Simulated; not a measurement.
# Al2ZnSe4, r2SCAN: a self-consistent calculation at fixed positions

Program: an electronic-structure code (development build), plane waves with its own PAW datasets. The cell is a known structure type with other elements put in, at an estimated volume. It was generated, and needn't be a real material.

## Input

Lengths are in Å, energies in eV and positions fractional. Keys for the starting density, mixing and convergence are left out.

```yaml
crystal:
  lattice:
    - [0.0, 5.649474, 0.0]
    - [5.649474, 0.0, 0.0]
    - [2.824737, 2.824737, -5.31494]
  atoms:
    - { symbol: Al, position: [0.75, 0.25, 0.5] }
    - { symbol: Zn, position: [0.0, 0.0, 0.0] }
    - { symbol: Se, position: [0.403, 0.413, 0.724] }
    - { symbol: Se, position: [0.587, 0.127, 0.276] }
    - { symbol: Se, position: [0.873, 0.863, 0.724] }
    - { symbol: Se, position: [0.137, 0.597, 0.276] }
    - { symbol: Al, position: [0.5, 0.5, 0.0] }
kpoints:
  mp_grid: { grid: [4, 4, 4], shift: [0.0, 0.0, 0.5] }
magnetization:
  spin_polarized: false
scf:
  occupations: { method: gaussian, width: 0.0348 }
  lower_state_search: "off"
hamiltonian:
  pseudopotentials: { kind: paw }
  xc: r2scan
basis:
  ecutwfc: 500
```

## Result

- Free energy: -26325.6146 eV per cell, -3760.8021 eV per atom (its zero depends on the PAW datasets)
- Energy extrapolated to zero smearing: -26325.6146 eV per cell
- Valence electrons: 82
- k-points at the start of the run: 12
- Spin: not polarised

Electrons near each atom are the smooth valence density's integral over a sphere (radii in Å: Al 1.40, Zn 1.40, Se 1.40). The spheres may overlap, only waves up to 11 Å⁻¹ are summed, and the values aren't ionic charges.

| Atom | Electrons |
|---|---|
| Al 1 | 2.31 |
| Zn 2 | 11.00 |
| Se 3 | 15.20 |
| Se 4 | 15.20 |
| Se 5 | 15.20 |
| Se 6 | 15.20 |
| Al 7 | 2.38 |

Long-wave Fourier components of the smooth valence density, as its integral over the cell times exp(-iG·r), in electrons:

| h k l | d, Å | Re | Im |
|---|---|---|---|
| 0 0 1 | 5.315 | 1.31 | 0.00 |
| 0 1 0 | 4.989 | 4.24 | -0.19 |
| 0 1 1 | 4.989 | 4.24 | 0.19 |
| 1 0 0 | 4.989 | 4.24 | 0.19 |
| 1 0 1 | 4.989 | 4.24 | -0.19 |
| 1 1 1 | 3.995 | 10.2 | 0.00 |
| 1 -1 0 | 3.995 | 10.2 | 0.00 |
| 1 1 0 | 3.193 | 9.72 | 44.2 |
| 1 1 2 | 3.193 | 9.72 | -44.2 |
| 1 -1 1 | 3.193 | 9.72 | 44.2 |
| 1 -1 -1 | 3.193 | 9.72 | -44.2 |
| 0 1 2 | 3.002 | 12.7 | -1.01 |
| 0 1 -1 | 3.002 | 12.7 | 1.01 |
| 1 0 2 | 3.002 | 12.7 | 1.01 |

This state isn't known to be the ground state.
